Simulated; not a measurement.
# Hg4Se4Cl4Cu4, a composed functional: a self-consistent calculation at fixed positions

Program: an electronic-structure code (development build), plane waves with its own PAW datasets. The cell is a known structure type with other elements put in, then strained and with its atoms displaced. It was generated, and needn't be a real material.

## Input

Lengths are in Å, energies in eV and positions fractional. Keys for the starting density, mixing and convergence are left out.

```yaml
crystal:
  lattice:
    - [10.03143, -0.096345, 0.070167]
    - [-0.086292, 8.912024, 0.10365]
    - [0.029123, 0.048032, 4.108135]
  atoms:
    - { symbol: Hg, position: [0.233097, 0.722252, 0.54465] }
    - { symbol: Hg, position: [0.772969, 0.291233, 0.49285] }
    - { symbol: Se, position: [0.029463, 0.72141, 0.470661] }
    - { symbol: Se, position: [0.013819, 0.282536, 0.512327] }
    - { symbol: Se, position: [0.518174, 0.280628, 0.511057] }
    - { symbol: Se, position: [0.494762, 0.721903, 0.490707] }
    - { symbol: Hg, position: [0.49349, 0.498746, 0.505683] }
    - { symbol: Hg, position: [0.018395, 0.508351, 0.474174] }
    - { symbol: Cl, position: [0.246267, 0.053972, 0.990648] }
    - { symbol: Cl, position: [0.740873, 0.947234, 0.989826] }
    - { symbol: Cl, position: [0.231142, 0.484112, 0.018152] }
    - { symbol: Cl, position: [0.723715, 0.551065, 0.985667] }
    - { symbol: Cu, position: [0.082969, 0.316905, 0.99197] }
    - { symbol: Cu, position: [0.905137, 0.69111, 0.990291] }
    - { symbol: Cu, position: [0.593438, 0.696325, 0.025457] }
    - { symbol: Cu, position: [0.40424, 0.296977, 0.02798] }
kpoints:
  mp_grid: { grid: [2, 2, 5], shift: [0.0, 0.5, 0.5] }
magnetization:
  spin_polarized: false
scf:
  occupations: { method: fermi_dirac }
  lower_state_search: "off"
hamiltonian:
  pseudopotentials: { kind: paw }
  xc: { exchange: { pbe: 0.64, slater: 0.36 }, correlation: pbe }
basis:
  ecutwfc: 420
```

## Result

- Free energy: -106978.3949 eV per cell, -6686.1497 eV per atom (its zero depends on the PAW datasets)
- Energy extrapolated to zero smearing: -106978.3938 eV per cell
- Valence electrons: 248
- k-points at the start of the run: 10
- Spin: not polarised

Electrons near each atom are the smooth valence density's integral over a sphere (radii in Å: Hg 1.40, Se 1.40, Cl 1.28, Cu 1.40). The spheres may overlap, only waves up to 11 Å⁻¹ are summed, and the values aren't ionic charges.

| Atom | Electrons |
|---|---|
| Hg 1 | 18.98 |
| Hg 2 | 18.62 |
| Se 3 | 17.10 |
| Se 4 | 16.27 |
| Se 5 | 16.16 |
| Se 6 | 16.16 |
| Hg 7 | 19.87 |
| Hg 8 | 20.04 |
| Cl 9 | 6.09 |
| Cl 10 | 6.10 |
| Cl 11 | 6.40 |
| Cl 12 | 6.70 |
| Cu 13 | 19.23 |
| Cu 14 | 18.63 |
| Cu 15 | 19.47 |
| Cu 16 | 18.54 |

Long-wave Fourier components of the smooth valence density, as its integral over the cell times exp(-iG·r), in electrons:

| h k l | d, Å | Re | Im |
|---|---|---|---|
| 1 0 0 | 10.029 | 4.53 | -5.04 |
| 0 1 0 | 8.909 | -82.3 | 2.77 |
| 1 -1 0 | 6.726 | 1.27 | 2.48 |
| 1 1 0 | 6.597 | -8.21 | 1.19 |
| 2 0 0 | 5.015 | 59.9 | -13.3 |
| 0 2 0 | 4.455 | -78.5 | -0.06 |
| 2 -1 0 | 4.407 | -52.6 | 8.95 |
| 2 1 0 | 4.334 | -34.9 | 3.54 |
| 0 0 1 | 4.107 | -26.9 | -2.75 |
| 1 -2 0 | 4.101 | -7.67 | -2.28 |
| 1 2 0 | 4.042 | 5.50 | 1.24 |
| 1 0 1 | 3.820 | 0.31 | 6.74 |
| 1 0 -1 | 3.782 | -5.07 | 3.01 |
| 0 1 1 | 3.764 | 21.8 | 3.82 |

This state isn't known to be the ground state.
